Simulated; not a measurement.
# Ru4LaAs2, PBE: a self-consistent calculation at fixed positions

Program: an electronic-structure code (development build), plane waves with its own PAW datasets. The cell is a known structure type with other elements put in, at an estimated volume. It was generated, and needn't be a real material.

## Input

Lengths are in Å, energies in eV and positions fractional. Keys for the starting density, mixing and convergence are left out.

```yaml
crystal:
  lattice:
    - [4.216936, 0.0, 0.0]
    - [-2.108468, 3.65198, 0.0]
    - [-2.108468, 1.217327, 7.780616]
  atoms:
    - { symbol: Ru, position: [0.4378, 0.5622, 0.3134] }
    - { symbol: Ru, position: [0.5622, 0.4378, 0.6866] }
    - { symbol: Ru, position: [0.1435, 0.8565, 0.4305] }
    - { symbol: Ru, position: [0.8565, 0.1435, 0.5695] }
    - { symbol: La, position: [0.0, 0.0, 0.0] }
    - { symbol: As, position: [0.2493, 0.7507, 0.7479] }
    - { symbol: As, position: [0.7507, 0.2493, 0.2521] }
kpoints:
  mp_grid: { grid: [5, 5, 3], shift: [0.0, 0.0, 0.0] }
magnetization:
  spin_polarized: false
scf:
  occupations: { method: tetrahedron }
  lower_state_search: "off"
hamiltonian:
  pseudopotentials: { kind: paw }
  xc: pbe
basis:
  ecutwfc: 420
```

## Result

- Free energy: -39478.2654 eV per cell, -5639.7522 eV per atom (its zero depends on the PAW datasets)
- Valence electrons: 105
- k-points at the start of the run: 24
- Spin: not polarised

Electrons near each atom are the smooth valence density's integral over a sphere (radii in Å: Ru 1.40, La 1.40, As 1.40). The spheres may overlap, only waves up to 11 Å⁻¹ are summed, and the values aren't ionic charges.

| Atom | Electrons |
|---|---|
| Ru 1 | 15.40 |
| Ru 2 | 15.40 |
| Ru 3 | 15.42 |
| Ru 4 | 15.42 |
| La 5 | 8.25 |
| As 6 | 14.54 |
| As 7 | 14.54 |

Long-wave Fourier components of the smooth valence density, as its integral over the cell times exp(-iG·r), in electrons:

| h k l | d, Å | Re | Im |
|---|---|---|---|
| 0 0 1 | 7.781 | -29.3 | 0.00 |
| 0 0 2 | 3.890 | -18.8 | 0.00 |
| 0 1 0 | 3.608 | -1.49 | 0.00 |
| 1 -1 -1 | 3.608 | -1.49 | 0.00 |
| 1 0 0 | 3.608 | -1.49 | 0.00 |
| 0 1 1 | 3.485 | -6.44 | 0.00 |
| 1 -1 0 | 3.485 | -6.44 | 0.00 |
| 1 0 -1 | 3.485 | -6.44 | 0.00 |
| 0 1 -1 | 3.096 | 6.99 | 0.00 |
| 1 0 1 | 3.096 | 6.99 | 0.00 |
| 1 -1 -2 | 3.096 | 6.99 | 0.00 |
| 0 1 2 | 2.876 | 7.33 | 0.00 |
| 1 0 -2 | 2.876 | 7.33 | 0.00 |
| 1 -1 1 | 2.876 | 7.33 | 0.00 |

This state isn't known to be the ground state.
